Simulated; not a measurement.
# ZrRh, r2SCAN: a self-consistent calculation at fixed positions

Program: an electronic-structure code (development build), plane waves with its own PAW datasets. The cell is a known structure type with other elements put in, at an estimated volume. It was generated, and needn't be a real material.

## Input

Lengths are in Å, energies in eV and positions fractional. Keys for the starting density, mixing and convergence are left out.

```yaml
crystal:
  lattice:
    - [3.099226, 0.0, 0.0]
    - [0.0, 3.099226, 0.0]
    - [0.0, 0.0, 3.099226]
  atoms:
    - { symbol: Zr, position: [0.0, 0.0, 0.0] }
    - { symbol: Rh, position: [0.5, 0.5, 0.5] }
kpoints:
  mp_grid: { grid: [6, 6, 6], shift: [0.0, 0.0, 0.0] }
magnetization:
  spin_polarized: false
scf:
  occupations: { method: fermi_dirac }
  lower_state_search: "off"
hamiltonian:
  pseudopotentials: { kind: paw }
  xc: r2scan
basis:
  ecutwfc: 500
```

## Result

- Free energy: -10611.2728 eV per cell, -5305.6364 eV per atom (its zero depends on the PAW datasets)
- Energy extrapolated to zero smearing: -10611.2446 eV per cell
- Valence electrons: 29
- k-points at the start of the run: 20
- Spin: not polarised

Electrons near each atom are the smooth valence density's integral over a sphere (radii in Å: Zr 1.40, Rh 1.40). The spheres may overlap, only waves up to 11 Å⁻¹ are summed, and the values aren't ionic charges.

| Atom | Electrons |
|---|---|
| Zr 1 | 10.49 |
| Rh 2 | 16.79 |

Long-wave Fourier components of the smooth valence density, as its integral over the cell times exp(-iG·r), in electrons:

| h k l | d, Å | Re | Im |
|---|---|---|---|
| 0 0 1 | 3.099 | -4.89 | 0.00 |
| 0 1 0 | 3.099 | -4.89 | 0.00 |
| 1 0 0 | 3.099 | -4.89 | 0.00 |
| 0 1 1 | 2.192 | 11.3 | 0.00 |
| 0 1 -1 | 2.192 | 11.3 | 0.00 |
| 1 0 1 | 2.192 | 11.3 | 0.00 |
| 1 0 -1 | 2.192 | 11.3 | 0.00 |
| 1 1 0 | 2.192 | 11.3 | 0.00 |
| 1 -1 0 | 2.192 | 11.3 | 0.00 |
| 1 1 1 | 1.789 | -2.97 | 0.00 |
| 1 1 -1 | 1.789 | -2.97 | 0.00 |
| 1 -1 1 | 1.789 | -2.97 | 0.00 |
| 1 -1 -1 | 1.789 | -2.97 | 0.00 |
| 0 0 2 | 1.550 | 5.64 | 0.00 |

This state isn't known to be the ground state.
